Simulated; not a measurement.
# Se4In2Zn, r2SCAN: a self-consistent calculation at fixed positions

Program: an electronic-structure code (development build), plane waves with its own PAW datasets. The cell is strained, with displaced atoms. It was generated, and needn't be a real material. It carries a charge of -1 e.

## Input

Lengths are in Å, energies in eV and positions fractional. Keys for the starting density, mixing and convergence are left out.

```yaml
crystal:
  lattice:
    - [-0.025845, 5.67657, -0.042388]
    - [5.756375, -0.025845, -0.005736]
    - [2.871, 2.867743, -5.703899]
  atoms:
    - { symbol: Se, position: [0.331837, 0.419661, 0.718078], spin: 0.1429 }
    - { symbol: Se, position: [0.614507, 0.08348, 0.252433], spin: 0.1429 }
    - { symbol: Se, position: [0.906105, 0.893414, 0.759344], spin: 0.1429 }
    - { symbol: Se, position: [0.102829, 0.650349, 0.267897], spin: 0.1429 }
    - { symbol: In, position: [0.77939, 0.27251, 0.473277], spin: 0.1429 }
    - { symbol: Zn, position: [0.02085, 0.014841, 0.986682], spin: 0.1429 }
    - { symbol: In, position: [0.481816, 0.499852, 0.006199], spin: 0.1429 }
kpoints:
  mp_grid: { grid: [4, 4, 3], shift: [0.5, 0.0, 0.0] }
magnetization:
  spin_polarized: true
scf:
  occupations: { method: fermi_dirac, width: 0.0315 }
hamiltonian:
  pseudopotentials: { kind: paw }
  xc: r2scan
basis:
  ecutwfc: 500
total_charge: -1.0
```

## Result

- Free energy: -36457.3663 eV per cell, -5208.1952 eV per atom (its zero depends on the PAW datasets)
- Energy extrapolated to zero smearing: -36457.3616 eV per cell
- Valence electrons: 103
- k-points at the start of the run: 24
- Spin: collinear, with every site's spin moment under 0.01 μB

Electrons near each atom are the smooth valence density's integral over a sphere (radii in Å: Se 1.40, In 1.40, Zn 1.40). The spheres may overlap, only waves up to 11 Å⁻¹ are summed, and the values aren't ionic charges.

| Atom | Electrons |
|---|---|
| Se 1 | 15.10 |
| Se 2 | 15.14 |
| Se 3 | 15.22 |
| Se 4 | 15.32 |
| In 5 | 11.61 |
| Zn 6 | 11.58 |
| In 7 | 11.56 |

Long-wave Fourier components of the smooth valence density, as the integral over the cell of the density times exp(-iG·r), in electrons:

| h k l | d, Å | Re | Im |
|---|---|---|---|
| 0 0 1 | 5.679 | 6.90 | -1.51 |
| 0 1 1 | 5.139 | 5.64 | 6.33 |
| 0 1 0 | 5.130 | 1.07 | -5.04 |
| 1 0 1 | 5.108 | 5.75 | -3.66 |
| 1 0 0 | 5.047 | 7.15 | 4.04 |
| 1 -1 0 | 4.060 | 8.45 | 5.49 |
| 1 1 1 | 4.023 | 9.97 | 5.23 |
| 1 -1 1 | 3.317 | 19.1 | 44.9 |
| 1 1 2 | 3.302 | 25.3 | -43.8 |
| 1 -1 -1 | 3.289 | 31.0 | -46.0 |
| 1 1 0 | 3.264 | 24.4 | 41.4 |
| 1 0 2 | 3.172 | -8.21 | 14.7 |
| 0 1 2 | 3.166 | -5.51 | -7.87 |
| 0 1 -1 | 3.160 | 4.28 | 10.1 |

This state isn't known to be the ground state.
